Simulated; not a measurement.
# Co2, PBE: a self-consistent calculation at fixed positions

Program: an electronic-structure code (development build), plane waves with its own PAW datasets. The cell is a known structure type with other elements put in, at an estimated volume. It was generated, and needn't be a real material.

## Input

Lengths are in Å, energies in eV and positions fractional. Keys for the starting density, mixing and convergence are left out.

```yaml
crystal:
  lattice:
    - [2.5641773, 0.04165195, -0.07697116]
    - [0.0086142, 2.68408938, 0.06250768]
    - [-0.00173392, 0.09804632, 3.44277821]
  atoms:
    - { symbol: Co, position: [0.000107744, 0.020556528, 0.008763474], spin: 1.94, spin_axis: [-0.83749, 0.30041, 0.45646] }
    - { symbol: Co, position: [0.488190692, 0.495134731, 0.505276003], spin: 1.94, spin_axis: [-0.0785, 0.98185, 0.17262] }
kpoints:
  mp_grid: { grid: [7, 7, 5], shift: [0.5, 0.0, 0.0] }
magnetization:
  noncollinear: true
  spin_orbit: false
scf:
  occupations: { method: fermi_dirac, width: 0.0709 }
hamiltonian:
  pseudopotentials: { kind: paw }
  xc: pbe
basis:
  ecutwfc: 420
```

## Result

The moments were held by a constraint that the input above leaves out: spin_locking {"lock_directions": true}.

- Free energy: -10251.9221 eV per cell, -5125.9610 eV per atom (its zero depends on the PAW datasets)
- Energy extrapolated to zero smearing: -10251.8974 eV per cell
- Valence electrons: 34
- k-points at the start of the run: 123
- Spin: spinor wavefunctions
- Total spin moment of the cell: about (-1.5, 2.1, 1.0) μB

Electrons near each atom are the smooth valence density's integral over a sphere (radii in Å: Co 1.39). The spheres may overlap, only waves up to 11 Å⁻¹ are summed, and the values aren't ionic charges. The spin moments are the program's own, under a smooth weight round each atom that overlaps its neighbours', so an atom can show some of a neighbour's spin and they needn't add up to the total.

| Atom | Electrons | Spin moment (x, y, z), μB |
|---|---|---|
| Co 1 | 16.84 | -1.37, 0.51, 0.75 |
| Co 2 | 16.84 | -0.14, 1.61, 0.29 |

Long-wave Fourier components of the smooth valence density, as its integral over the cell times exp(-iG·r), in electrons:

| h k l | d, Å | Re | Im |
|---|---|---|---|
| 0 0 1 | 3.438 | -0.01 | -0.29 |
| 0 1 0 | 2.681 | -0.09 | -1.89 |
| 1 0 0 | 2.564 | 0.03 | -0.86 |
| 0 1 1 | 2.170 | 20.2 | -1.89 |
| 1 0 -1 | 2.087 | 19.7 | 1.59 |
| 0 1 -1 | 2.062 | 19.5 | -0.10 |
| 1 0 1 | 2.025 | 19.2 | -0.14 |
| 1 1 0 | 1.872 | 17.8 | -0.22 |
| 1 -1 0 | 1.834 | 17.5 | 1.51 |
| 0 0 2 | 1.719 | 16.4 | -1.45 |
| 1 -1 -1 | 1.659 | -0.11 | 0.84 |
| 1 1 1 | 1.654 | -0.12 | -2.03 |
| 1 1 -1 | 1.635 | 0.05 | -1.66 |
| 1 -1 1 | 1.581 | -0.02 | 0.47 |
